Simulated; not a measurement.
# PbI2, PBE: a self-consistent calculation at fixed positions

Program: an electronic-structure code (development build), plane waves with its own PAW datasets. The cell is a known structure type with other elements put in, then strained and with its atoms displaced. It was generated, and needn't be a real material.

## Input

Lengths are in Å, energies in eV and positions fractional. Keys for the starting density, mixing and convergence are left out.

```yaml
crystal:
  lattice:
    - [-0.059985, 3.876589, 3.942197]
    - [3.879878, -0.063921, 3.946133]
    - [3.790021, 3.790667, 0.025937]
  atoms:
    - { symbol: Pb, position: [0.968911, 0.015237, 0.004111] }
    - { symbol: I, position: [0.222389, 0.283721, 0.209357] }
    - { symbol: I, position: [0.739153, 0.747388, 0.781679] }
kpoints:
  mp_grid: { grid: [4, 4, 4], shift: [0.0, 0.0, 0.0] }
magnetization:
  spin_polarized: false
scf:
  occupations: { method: fermi_dirac }
  lower_state_search: "off"
hamiltonian:
  pseudopotentials: { kind: paw }
  xc: pbe
basis:
  ecutwfc: 420
```

## Result

- Free energy: -26933.6888 eV per cell, -8977.8963 eV per atom (its zero depends on the PAW datasets)
- Energy extrapolated to zero smearing: -26933.6887 eV per cell
- Valence electrons: 48
- k-points at the start of the run: 36
- Spin: not polarised

Electrons near each atom are the smooth valence density's integral over a sphere (radii in Å: Pb 1.40, I 1.40). The spheres may overlap, only waves up to 11 Å⁻¹ are summed, and the values aren't ionic charges.

| Atom | Electrons |
|---|---|
| Pb 1 | 11.78 |
| I 2 | 15.10 |
| I 3 | 15.10 |

Long-wave Fourier components of the smooth valence density, as its integral over the cell times exp(-iG·r), in electrons:

| h k l | d, Å | Re | Im |
|---|---|---|---|
| 0 1 0 | 4.549 | 7.10 | -0.68 |
| 1 0 0 | 4.543 | 11.3 | 2.13 |
| 1 1 1 | 4.449 | 5.66 | 0.51 |
| 0 0 1 | 4.409 | 15.9 | -0.09 |
| 1 1 0 | 3.931 | -15.4 | 0.36 |
| 1 0 1 | 3.863 | -14.1 | -1.93 |
| 0 1 1 | 3.863 | -15.1 | 0.57 |
| 1 -1 0 | 2.786 | 24.8 | 6.02 |
| 1 2 1 | 2.766 | 25.5 | -1.02 |
| 2 1 1 | 2.764 | 24.6 | 4.94 |
| 0 1 -1 | 2.747 | 24.2 | -2.68 |
| 1 0 -1 | 2.744 | 24.9 | 3.19 |
| 1 1 2 | 2.680 | 23.3 | 1.65 |
| 1 2 0 | 2.373 | 8.37 | -0.18 |

This state isn't known to be the ground state.
